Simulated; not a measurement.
# SnRb2I6, PBE: a self-consistent calculation at fixed positions

Program: an electronic-structure code (development build), plane waves with its own PAW datasets. The cell matches entry 1010052 of the Crystallography Open Database, at 1.010 times its volume per atom.

## Input

Lengths are in Å, energies in eV and positions fractional. Keys for the starting density, mixing and convergence are left out.

```yaml
crystal:
  lattice:
    - [0.0, 5.82031, 5.82031]
    - [5.82031, 0.0, 5.82031]
    - [5.82031, 5.82031, 0.0]
  atoms:
    - { symbol: Sn, position: [0.0, 0.0, 0.0] }
    - { symbol: Rb, position: [0.25, 0.25, 0.25] }
    - { symbol: Rb, position: [0.75, 0.75, 0.75] }
    - { symbol: I, position: [0.755, 0.245, 0.245] }
    - { symbol: I, position: [0.245, 0.755, 0.245] }
    - { symbol: I, position: [0.245, 0.755, 0.755] }
    - { symbol: I, position: [0.755, 0.245, 0.755] }
    - { symbol: I, position: [0.245, 0.245, 0.755] }
    - { symbol: I, position: [0.755, 0.755, 0.245] }
kpoints:
  mp_grid: { grid: [3, 3, 3], shift: [0.0, 0.0, 0.0] }
magnetization:
  spin_polarized: false
scf:
  occupations: { method: fermi_dirac }
  lower_state_search: "off"
hamiltonian:
  pseudopotentials: { kind: paw }
  xc: pbe
basis:
  ecutwfc: 420
```

## Result

- Free energy: -57644.1087 eV per cell, -6404.9010 eV per atom (its zero depends on the PAW datasets)
- Energy extrapolated to zero smearing: -57644.0936 eV per cell
- Valence electrons: 134
- k-points at the start of the run: 4
- Spin: not polarised

Electrons near each atom are the smooth valence density's integral over a sphere (radii in Å: Sn 1.40, Rb 1.40, I 1.40). The spheres may overlap, only waves up to 11 Å⁻¹ are summed, and the values aren't ionic charges.

| Atom | Electrons |
|---|---|
| Sn 1 | 12.14 |
| Rb 2 | 7.43 |
| Rb 3 | 7.43 |
| I 4 | 15.11 |
| I 5 | 15.11 |
| I 6 | 15.11 |
| I 7 | 15.11 |
| I 8 | 15.11 |
| I 9 | 15.11 |

Long-wave Fourier components of the smooth valence density, as its integral over the cell times exp(-iG·r), in electrons:

| h k l | d, Å | Re | Im |
|---|---|---|---|
| 0 0 1 | 6.721 | 15.0 | 0.00 |
| 0 1 0 | 6.721 | 15.0 | 0.00 |
| 1 0 0 | 6.721 | 15.0 | 0.00 |
| 1 1 1 | 6.721 | 15.0 | 0.00 |
| 0 1 1 | 5.820 | 26.9 | 0.00 |
| 1 0 1 | 5.820 | 26.9 | 0.00 |
| 1 1 0 | 5.820 | 26.9 | 0.00 |
| 0 1 -1 | 4.116 | -4.00 | 0.00 |
| 1 0 -1 | 4.116 | -4.00 | 0.00 |
| 1 1 2 | 4.116 | -4.00 | 0.00 |
| 1 2 1 | 4.116 | -4.00 | 0.00 |
| 1 -1 0 | 4.116 | -4.00 | 0.00 |
| 2 1 1 | 4.116 | -4.00 | 0.00 |
| 0 1 2 | 3.510 | 8.37 | 0.00 |

This state isn't known to be the ground state.
